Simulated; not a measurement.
# Fe4C4O12, PBE +U: a self-consistent calculation at fixed positions

Program: an electronic-structure code (development build), plane waves with its own PAW datasets. The cell matches entry 9000098 of the Crystallography Open Database, at 1.033 times its volume per atom.

## Input

Lengths are in Å, energies in eV and positions fractional. Keys for the starting density, mixing and convergence are left out.

```yaml
crystal:
  lattice:
    - [4.74004114, 2.7366618, 10.36088256]
    - [-2.37002057, 1.3683309, 5.18044128]
    - [0.0, -2.7366618, 5.18044128]
  atoms:
    - { symbol: Fe, position: [0.0, 0.0, 0.0], spin: 4.0 }
    - { symbol: Fe, position: [0.5, 0.0, 0.0], spin: 4.0 }
    - { symbol: Fe, position: [0.25, 0.5, 0.5], spin: -4.0 }
    - { symbol: Fe, position: [0.75, 0.5, 0.5], spin: -4.0 }
    - { symbol: C, position: [0.125, 0.25, 0.25] }
    - { symbol: C, position: [0.625, 0.25, 0.25] }
    - { symbol: C, position: [0.375, 0.75, 0.75] }
    - { symbol: C, position: [0.875, 0.75, 0.75] }
    - { symbol: O, position: [0.26215, 0.9757, 0.25] }
    - { symbol: O, position: [0.76215, 0.9757, 0.25] }
    - { symbol: O, position: [0.125, 0.5243, 0.9757] }
    - { symbol: O, position: [0.625, 0.5243, 0.9757] }
    - { symbol: O, position: [0.48785, 0.25, 0.5243] }
    - { symbol: O, position: [0.98785, 0.25, 0.5243] }
    - { symbol: O, position: [0.23785, 0.0243, 0.75] }
    - { symbol: O, position: [0.73785, 0.0243, 0.75] }
    - { symbol: O, position: [0.375, 0.4757, 0.0243] }
    - { symbol: O, position: [0.875, 0.4757, 0.0243] }
    - { symbol: O, position: [0.01215, 0.75, 0.4757] }
    - { symbol: O, position: [0.51215, 0.75, 0.4757] }
kpoints:
  mp_grid: { grid: [3, 5, 5], shift: [0.5, 0.0, 0.0] }
magnetization:
  spin_polarized: true
scf:
  occupations: { method: fermi_dirac }
hamiltonian:
  pseudopotentials: { kind: paw }
  xc: pbe
  hubbard: { projectors: atomic, sites: [{ species: Fe, l: d, u_eff: 4.52 }] }
basis:
  ecutwfc: 420
```

## Result

- Free energy: -25724.9657 eV per cell, -1286.2483 eV per atom (its zero depends on the PAW datasets)
- Energy extrapolated to zero smearing: -25724.9657 eV per cell
- Valence electrons: 152
- k-points at the start of the run: 38
- Spin: collinear
- Total spin moment of the cell: about 0.0 μB

Electrons near each atom are the smooth valence density's integral over a sphere (radii in Å: Fe 1.40, C 1.06, O 0.95). The spheres may overlap, only waves up to 11 Å⁻¹ are summed, and the values aren't ionic charges. The spin moments are the program's own, from other spheres that don't overlap.

| Atom | Electrons | Spin moment, μB |
|---|---|---|
| Fe 1 | 15.15 | 3.50 |
| Fe 2 | 15.15 | 3.50 |
| Fe 3 | 15.15 | -3.50 |
| Fe 4 | 15.15 | -3.50 |
| C 5 | 5.80 | 0.00 |
| C 6 | 5.80 | 0.00 |
| C 7 | 5.80 | 0.00 |
| C 8 | 5.80 | 0.00 |
| O 9 | 5.96 | 0.00 |
| O 10 | 5.96 | 0.00 |
| O 11 | 5.96 | 0.00 |
| O 12 | 5.96 | 0.00 |
| O 13 | 5.96 | 0.00 |
| O 14 | 5.96 | 0.00 |
| O 15 | 5.96 | 0.00 |
| O 16 | 5.96 | 0.00 |
| O 17 | 5.96 | 0.00 |
| O 18 | 5.96 | 0.00 |
| O 19 | 5.96 | 0.00 |
| O 20 | 5.96 | 0.00 |

Long-wave Fourier components of the smooth valence density, as its integral over the cell times exp(-iG·r), in electrons:

| h k l | d, Å | Re | Im |
|---|---|---|---|
| 0 1 0 | 3.969 | 0.05 | 0.00 |
| 0 0 1 | 3.969 | -0.05 | 0.00 |
| 0 1 1 | 3.630 | 25.9 | 0.00 |
| 2 0 1 | 3.630 | 26.1 | 0.00 |
| 2 1 0 | 3.630 | 26.1 | 0.00 |
| 2 2 1 | 2.822 | 62.9 | 0.00 |
| 4 1 1 | 2.822 | 63.0 | 0.00 |
| 2 1 2 | 2.822 | 62.9 | 0.00 |
| 4 2 2 | 2.590 | -13.4 | 0.00 |
| 4 1 2 | 2.478 | -0.35 | 0.00 |
| 4 2 1 | 2.478 | 0.35 | 0.00 |
| 2 -1 0 | 2.370 | 25.8 | 0.00 |
| 0 1 -1 | 2.370 | 26.0 | 0.00 |
| 2 0 -1 | 2.370 | 25.8 | 0.00 |

This state isn't known to be the ground state.
